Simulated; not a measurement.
# Mn2Sr2Sn4, r2SCAN +U: a self-consistent calculation at fixed positions

Program: an electronic-structure code (development build), plane waves with its own PAW datasets. The cell is a known structure type with other elements put in, at an estimated volume. It was generated, and needn't be a real material.

## Input

Lengths are in Å, energies in eV and positions fractional. Keys for the starting density, mixing and convergence are left out.

```yaml
crystal:
  lattice:
    - [0.0, 4.455616, 0.0]
    - [4.455616, 0.0, 0.0]
    - [2.227808, 2.227808, -11.250917]
  atoms:
    - { symbol: Mn, position: [0.75, 0.25, 0.5] }
    - { symbol: Mn, position: [0.25, 0.75, 0.5] }
    - { symbol: Sr, position: [0.1143, 0.1143, 0.7714] }
    - { symbol: Sr, position: [0.8857, 0.8857, 0.2286] }
    - { symbol: Sn, position: [0.3265, 0.3265, 0.347] }
    - { symbol: Sn, position: [0.6735, 0.6735, 0.653] }
    - { symbol: Sn, position: [0.5, 0.0, 0.0] }
    - { symbol: Sn, position: [0.0, 0.5, 0.0] }
kpoints:
  mp_grid: { grid: [4, 4, 2], shift: [0.5, 0.5, 0.0] }
magnetization:
  spin_polarized: false
scf:
  occupations: { method: fermi_dirac, width: 0.0969 }
  lower_state_search: "off"
hamiltonian:
  pseudopotentials: { kind: paw }
  xc: r2scan
  hubbard: { projectors: atomic, sites: [{ species: Mn, l: d, u_eff: 3.39 }] }
basis:
  ecutwfc: 500
```

## Result

- Free energy: -39065.3649 eV per cell, -4883.1706 eV per atom (its zero depends on the PAW datasets)
- Energy extrapolated to zero smearing: -39065.2720 eV per cell
- Valence electrons: 106
- k-points at the start of the run: 12
- Spin: not polarised

Electrons near each atom are the smooth valence density's integral over a sphere (radii in Å: Mn 1.40, Sr 1.40, Sn 1.40). The spheres may overlap, only waves up to 11 Å⁻¹ are summed, and the values aren't ionic charges.

| Atom | Electrons |
|---|---|
| Mn 1 | 14.08 |
| Mn 2 | 14.08 |
| Sr 3 | 8.04 |
| Sr 4 | 8.04 |
| Sn 5 | 12.31 |
| Sn 6 | 12.31 |
| Sn 7 | 12.21 |
| Sn 8 | 12.21 |

Eigenvalues of the Hubbard occupation matrices (for one spin):

- Mn 1 3d: 0.12 0.13 0.92 0.93 0.93
- Mn 2 3d: 0.12 0.13 0.92 0.93 0.93

Long-wave Fourier components of the smooth valence density, as its integral over the cell times exp(-iG·r), in electrons:

| h k l | d, Å | Re | Im |
|---|---|---|---|
| 0 0 1 | 11.251 | -15.2 | 0.00 |
| 0 0 2 | 5.625 | 27.3 | 0.00 |
| 0 1 0 | 4.371 | 0.03 | 0.00 |
| 0 1 1 | 4.371 | 0.02 | 0.00 |
| 1 0 0 | 4.371 | 0.03 | 0.00 |
| 1 0 1 | 4.371 | 0.02 | 0.00 |
| 0 1 2 | 3.831 | 13.0 | 0.00 |
| 0 1 -1 | 3.831 | 13.0 | 0.00 |
| 1 0 2 | 3.831 | 13.0 | 0.00 |
| 1 0 -1 | 3.831 | 13.0 | 0.00 |
| 0 0 3 | 3.750 | 9.88 | 0.00 |
| 0 1 3 | 3.166 | -20.2 | 0.00 |
| 0 1 -2 | 3.166 | -20.2 | 0.00 |
| 1 0 3 | 3.166 | -20.2 | 0.00 |

A later search on this cell and these settings reached a state 25 meV per atom lower, so the state above isn't the ground state.
